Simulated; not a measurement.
# O4Mn2Li2, r2SCAN +U: a self-consistent calculation at fixed positions

Program: an electronic-structure code (development build), plane waves with its own PAW datasets. The cell is a known structure type with other elements put in, at an estimated volume. It was generated, and needn't be a real material.

## Input

Lengths are in Å, energies in eV and positions fractional. Keys for the starting density, mixing and convergence are left out.

```yaml
crystal:
  lattice:
    - [2.50717055, 1.34531115, 0.0]
    - [1.84172139, 0.0, -4.92590826]
    - [-0.66544917, 4.03593345, -4.92590826]
  atoms:
    - { symbol: O, position: [0.417, 0.344, 0.861] }
    - { symbol: O, position: [0.917, 0.844, 0.361] }
    - { symbol: O, position: [0.083, 0.156, 0.639] }
    - { symbol: O, position: [0.583, 0.656, 0.139] }
    - { symbol: Mn, position: [0.0, 0.0, 0.0], spin: 4.5 }
    - { symbol: Mn, position: [0.5, 0.5, 0.5], spin: -4.5 }
    - { symbol: Li, position: [0.25, 0.25, 0.25] }
    - { symbol: Li, position: [0.75, 0.75, 0.75] }
kpoints:
  mp_grid: { grid: [7, 5, 4], shift: [0.0, 0.5, 0.5] }
magnetization:
  spin_polarized: true
scf:
  occupations: { method: fermi_dirac }
hamiltonian:
  pseudopotentials: { kind: paw }
  xc: r2scan
  hubbard:
    projectors: all-electron-ortho-atomic
    sites: [{ species: Mn, l: d, u_eff: 1.16 }]
basis:
  ecutwfc: 500
```

## Result

- Free energy: -10496.9464 eV per cell, -1312.1183 eV per atom (its zero depends on the PAW datasets)
- Energy extrapolated to zero smearing: -10496.9462 eV per cell
- Valence electrons: 60
- k-points at the start of the run: 70
- Spin: collinear
- Total spin moment of the cell: about 0.0 μB

Electrons near each atom are the smooth valence density's integral over a sphere (radii in Å: O 0.95, Mn 1.40, Li 1.40). The spheres may overlap, only waves up to 11 Å⁻¹ are summed, and the values aren't ionic charges. The spin moments are the program's own, from other spheres that don't overlap.

| Atom | Electrons | Spin moment, μB |
|---|---|---|
| O 1 | 5.91 | 0.06 |
| O 2 | 5.91 | -0.06 |
| O 3 | 5.91 | -0.06 |
| O 4 | 5.91 | 0.06 |
| Mn 5 | 16.24 | 3.08 |
| Mn 6 | 16.24 | -3.08 |
| Li 7 | 3.16 | 0.00 |
| Li 8 | 3.16 | 0.00 |

Long-wave Fourier components of the smooth valence density, as its integral over the cell times exp(-iG·r), in electrons:

| h k l | d, Å | Re | Im |
|---|---|---|---|
| 0 1 1 | 4.926 | 26.8 | 0.00 |
| 1 1 0 | 2.485 | 15.8 | 0.00 |
| 0 2 2 | 2.463 | 8.15 | 0.00 |
| 1 0 -1 | 2.348 | 6.65 | 0.00 |
| 0 0 2 | 2.335 | 11.5 | 0.00 |
| 1 0 1 | 2.335 | 11.5 | 0.00 |
| 0 1 -1 | 2.268 | 5.83 | 0.00 |
| 1 1 2 | 2.268 | 5.80 | 0.00 |
| 1 2 1 | 2.108 | 31.7 | 0.00 |
| 0 1 3 | 1.980 | 28.9 | 0.00 |
| 1 -1 0 | 1.980 | 28.8 | 0.00 |
| 1 -1 -2 | 1.879 | 4.63 | 0.00 |
| 0 2 0 | 1.864 | 6.88 | 0.00 |
| 1 2 3 | 1.864 | 6.87 | 0.00 |

This state isn't known to be the ground state.
